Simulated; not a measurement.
# Sc15As15, PBE: a self-consistent calculation at fixed positions

Program: an electronic-structure code (development build), plane waves with its own PAW datasets. The cell is a slab in vacuum. It was generated, and needn't be a real material.

## Input

Lengths are in Å, energies in eV and positions fractional. Keys for the starting density, mixing and convergence are left out.

```yaml
crystal:
  lattice:
    - [3.952776, 0.0, 0.0]
    - [1.991277, 3.572153, 0.0]
    - [0.0, 0.0, 59.457692]
  atoms:
    - { symbol: Sc, position: [0.083873, 0.069337, 0.012224] }
    - { symbol: Sc, position: [0.391604, 0.397873, 0.066799] }
    - { symbol: Sc, position: [0.706202, 0.714559, 0.121222] }
    - { symbol: Sc, position: [0.007932, 0.064746, 0.177749] }
    - { symbol: Sc, position: [0.322095, 0.421977, 0.231282] }
    - { symbol: Sc, position: [0.623921, 0.720736, 0.288185] }
    - { symbol: Sc, position: [0.988789, 0.012933, 0.342457] }
    - { symbol: Sc, position: [0.291264, 0.374632, 0.398862] }
    - { symbol: Sc, position: [0.58322, 0.705739, 0.452209] }
    - { symbol: Sc, position: [0.883732, 0.039328, 0.507973] }
    - { symbol: Sc, position: [0.211445, 0.345253, 0.562241] }
    - { symbol: Sc, position: [0.530012, 0.660941, 0.616191] }
    - { symbol: Sc, position: [0.829861, 0.020015, 0.671474] }
    - { symbol: Sc, position: [0.177339, 0.327403, 0.727373] }
    - { symbol: Sc, position: [0.460571, 0.643837, 0.78143] }
    - { symbol: As, position: [0.721525, 0.77296, 0.041946] }
    - { symbol: As, position: [0.061114, 0.079096, 0.095722] }
    - { symbol: As, position: [0.356524, 0.393326, 0.151466] }
    - { symbol: As, position: [0.691998, 0.708024, 0.2042] }
    - { symbol: As, position: [0.98571, 0.068893, 0.261767] }
    - { symbol: As, position: [0.313695, 0.383504, 0.315423] }
    - { symbol: As, position: [0.615722, 0.695422, 0.371415] }
    - { symbol: As, position: [0.932749, 0.012012, 0.425041] }
    - { symbol: As, position: [0.271825, 0.337275, 0.479069] }
    - { symbol: As, position: [0.559205, 0.664832, 0.53536] }
    - { symbol: As, position: [0.86514, 0.028911, 0.588837] }
    - { symbol: As, position: [0.194219, 0.33584, 0.642775] }
    - { symbol: As, position: [0.494296, 0.676804, 0.698765] }
    - { symbol: As, position: [0.810372, 0.962945, 0.755566] }
    - { symbol: As, position: [0.159476, 0.311767, 0.808158] }
kpoints:
  mp_grid: { grid: [5, 5, 1], shift: [0.0, 0.5, 0.0] }
magnetization:
  spin_polarized: false
scf:
  occupations: { method: fermi_dirac }
  lower_state_search: "off"
hamiltonian:
  pseudopotentials: { kind: paw }
  xc: pbe
basis:
  ecutwfc: 420
```

## Result

- Free energy: -104913.6709 eV per cell, -3497.1224 eV per atom (its zero depends on the PAW datasets)
- Energy extrapolated to zero smearing: -104913.4932 eV per cell
- Valence electrons: 390
- k-points at the start of the run: 13
- Spin: not polarised

Electrons near each atom are the smooth valence density's integral over a sphere (radii in Å: Sc 1.40, As 1.40). The spheres may overlap, only waves up to 11 Å⁻¹ are summed, and the values aren't ionic charges.

| Atom | Electrons |
|---|---|
| Sc 1 | 9.24 |
| Sc 2 | 9.43 |
| Sc 3 | 9.38 |
| Sc 4 | 9.43 |
| Sc 5 | 9.35 |
| Sc 6 | 9.41 |
| Sc 7 | 9.37 |
| Sc 8 | 9.42 |
| Sc 9 | 9.41 |
| Sc 10 | 9.37 |
| Sc 11 | 9.42 |
| Sc 12 | 9.40 |
| Sc 13 | 9.36 |
| Sc 14 | 9.35 |
| Sc 15 | 9.47 |
| As 16 | 14.14 |
| As 17 | 14.16 |
| As 18 | 14.11 |
| As 19 | 14.18 |
| As 20 | 14.11 |
| As 21 | 14.16 |
| As 22 | 14.12 |
| As 23 | 14.18 |
| As 24 | 14.13 |
| As 25 | 14.16 |
| As 26 | 14.16 |
| As 27 | 14.14 |
| As 28 | 14.12 |
| As 29 | 14.14 |
| As 30 | 13.78 |

Long-wave Fourier components of the smooth valence density, as its integral over the cell times exp(-iG·r), in electrons:

| h k l | d, Å | Re | Im |
|---|---|---|---|
| 0 0 1 | 59.458 | -68.3 | -41.0 |
| 0 0 2 | 29.729 | -30.1 | -59.8 |
| 0 0 3 | 19.819 | 2.19 | -50.2 |
| 0 0 4 | 14.864 | 16.1 | -25.7 |
| 0 0 5 | 11.892 | 12.4 | -3.59 |
| 0 0 6 | 9.910 | -6.79 | 1.07 |
| 0 0 7 | 8.494 | -11.4 | -11.3 |
| 0 0 8 | 7.432 | -11.4 | -19.0 |
| 0 0 9 | 6.606 | 2.53 | -11.4 |
| 0 0 10 | 5.946 | 8.67 | -3.72 |
| 0 0 11 | 5.405 | 2.84 | -1.09 |
| 0 0 12 | 4.955 | -7.77 | -2.43 |
| 0 0 13 | 4.574 | -6.78 | -6.69 |
| 0 0 14 | 4.247 | -6.95 | -5.17 |

This state isn't known to be the ground state.
